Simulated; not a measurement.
# Cd4Pr2, PBE: a self-consistent calculation at fixed positions

Program: an electronic-structure code (development build), plane waves with its own PAW datasets. The cell is a known structure type with other elements put in, at an estimated volume. It was generated, and needn't be a real material.

## Input

Lengths are in Å, energies in eV and positions fractional. Keys for the starting density, mixing and convergence are left out.

```yaml
crystal:
  lattice:
    - [0.0, 4.309351, 4.309351]
    - [4.309351, 0.0, 4.309351]
    - [4.309351, 4.309351, 0.0]
  atoms:
    - { symbol: Cd, position: [0.625, 0.625, 0.625] }
    - { symbol: Cd, position: [0.125, 0.625, 0.625] }
    - { symbol: Cd, position: [0.625, 0.625, 0.125] }
    - { symbol: Cd, position: [0.625, 0.125, 0.625] }
    - { symbol: Pr, position: [0.0, 0.0, 0.0] }
    - { symbol: Pr, position: [0.25, 0.25, 0.25] }
kpoints:
  mp_grid: { grid: [4, 4, 4], shift: [0.0, 0.0, 0.0] }
magnetization:
  spin_polarized: false
scf:
  occupations: { method: fermi_dirac }
  lower_state_search: "off"
hamiltonian:
  pseudopotentials: { kind: paw }
  xc: pbe
basis:
  ecutwfc: 420
```

## Result

- Free energy: -46887.3714 eV per cell, -7814.5619 eV per atom (its zero depends on the PAW datasets)
- Energy extrapolated to zero smearing: -46886.8437 eV per cell
- Valence electrons: 106
- k-points at the start of the run: 8
- Spin: not polarised

Electrons near each atom are the smooth valence density's integral over a sphere (radii in Å: Cd 1.40, Pr 1.40). The spheres may overlap, only waves up to 11 Å⁻¹ are summed, and the values aren't ionic charges.

| Atom | Electrons |
|---|---|
| Cd 1 | 18.76 |
| Cd 2 | 18.76 |
| Cd 3 | 18.76 |
| Cd 4 | 18.76 |
| Pr 5 | 10.38 |
| Pr 6 | 10.38 |

Long-wave Fourier components of the smooth valence density, as its integral over the cell times exp(-iG·r), in electrons:

| h k l | d, Å | Re | Im |
|---|---|---|---|
| 0 0 1 | 4.976 | -15.0 | 15.0 |
| 0 1 0 | 4.976 | -15.0 | 15.0 |
| 1 0 0 | 4.976 | -15.0 | 15.0 |
| 1 1 1 | 4.976 | -15.0 | -15.0 |
| 0 1 -1 | 3.047 | 11.3 | 0.00 |
| 1 0 -1 | 3.047 | 11.3 | 0.00 |
| 1 1 2 | 3.047 | 11.3 | 0.00 |
| 1 2 1 | 3.047 | 11.3 | 0.00 |
| 1 -1 0 | 3.047 | 11.3 | 0.00 |
| 2 1 1 | 3.047 | 11.3 | 0.00 |
| 0 1 2 | 2.599 | 21.6 | 21.6 |
| 0 2 1 | 2.599 | 21.6 | 21.6 |
| 1 0 2 | 2.599 | 21.6 | 21.6 |
| 1 -1 1 | 2.599 | 21.6 | -21.6 |

This state isn't known to be the ground state.
